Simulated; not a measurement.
# Nb12In4, PBE: a self-consistent calculation at fixed positions

Program: an electronic-structure code (development build), plane waves with its own PAW datasets. The cell matches entry 1538629 of the Crystallography Open Database, at 0.965 times its volume per atom.

## Input

Lengths are in Å, energies in eV and positions fractional. Keys for the starting density, mixing and convergence are left out.

```yaml
crystal:
  lattice:
    - [5.24113877, 5.24113877, 0.0]
    - [5.24113877, -5.24113877, 0.0]
    - [0.0, 0.0, 5.24113877]
  atoms:
    - { symbol: Nb, position: [0.125, 0.125, 0.5], spin: 1.0 }
    - { symbol: Nb, position: [0.625, 0.625, 0.5], spin: 1.0 }
    - { symbol: Nb, position: [0.125, 0.375, 0.0], spin: 1.0 }
    - { symbol: Nb, position: [0.625, 0.875, 0.0], spin: 1.0 }
    - { symbol: Nb, position: [0.375, 0.375, 0.5], spin: 1.0 }
    - { symbol: Nb, position: [0.875, 0.875, 0.5], spin: 1.0 }
    - { symbol: Nb, position: [0.375, 0.125, 0.0], spin: 1.0 }
    - { symbol: Nb, position: [0.875, 0.625, 0.0], spin: 1.0 }
    - { symbol: Nb, position: [0.25, 0.75, 0.75], spin: 1.0 }
    - { symbol: Nb, position: [0.75, 0.25, 0.75], spin: 1.0 }
    - { symbol: Nb, position: [0.25, 0.75, 0.25], spin: 1.0 }
    - { symbol: Nb, position: [0.75, 0.25, 0.25], spin: 1.0 }
    - { symbol: In, position: [0.0, 0.0, 0.0] }
    - { symbol: In, position: [0.5, 0.5, 0.0] }
    - { symbol: In, position: [0.0, 0.5, 0.5] }
    - { symbol: In, position: [0.5, 0.0, 0.5] }
kpoints:
  mp_grid: { grid: [3, 3, 4], shift: [0.0, 0.0, 0.0] }
magnetization:
  spin_polarized: true
scf:
  occupations: { method: tetrahedron }
hamiltonian:
  pseudopotentials: { kind: paw }
  xc: pbe
basis:
  ecutwfc: 420
```

## Result

- Free energy: -77018.1225 eV per cell, -4813.6327 eV per atom (its zero depends on the PAW datasets)
- Valence electrons: 208
- k-points at the start of the run: 9
- Spin: collinear, with every site's spin moment under 0.01 μB

Electrons near each atom are the smooth valence density's integral over a sphere (radii in Å: Nb 1.40, In 1.40). The spheres may overlap, only waves up to 11 Å⁻¹ are summed, and the values aren't ionic charges.

| Atom | Electrons |
|---|---|
| Nb 1 | 11.49 |
| Nb 2 | 11.49 |
| Nb 3 | 11.49 |
| Nb 4 | 11.49 |
| Nb 5 | 11.49 |
| Nb 6 | 11.49 |
| Nb 7 | 11.49 |
| Nb 8 | 11.49 |
| Nb 9 | 11.48 |
| Nb 10 | 11.48 |
| Nb 11 | 11.48 |
| Nb 12 | 11.48 |
| In 13 | 11.92 |
| In 14 | 11.92 |
| In 15 | 11.92 |
| In 16 | 11.92 |

Long-wave Fourier components of the smooth valence density, as its integral over the cell times exp(-iG·r), in electrons:

| h k l | d, Å | Re | Im |
|---|---|---|---|
| 0 2 0 | 3.706 | 2.31 | 0.00 |
| 1 1 1 | 3.706 | 2.29 | 0.00 |
| 1 1 -1 | 3.706 | 2.29 | 0.00 |
| 1 -1 1 | 3.706 | 2.29 | 0.00 |
| 1 -1 -1 | 3.706 | 2.29 | 0.00 |
| 2 0 0 | 3.706 | 2.31 | 0.00 |
| 0 0 2 | 2.621 | 49.5 | 0.00 |
| 2 2 0 | 2.621 | 49.5 | 0.00 |
| 2 -2 0 | 2.621 | 49.5 | 0.00 |
| 1 1 2 | 2.344 | -38.8 | 0.00 |
| 1 1 -2 | 2.344 | -38.8 | 0.00 |
| 1 3 0 | 2.344 | -38.8 | 0.00 |
| 1 -3 0 | 2.344 | 38.8 | 0.00 |
| 1 -1 2 | 2.344 | 38.8 | 0.00 |

This state isn't known to be the ground state.
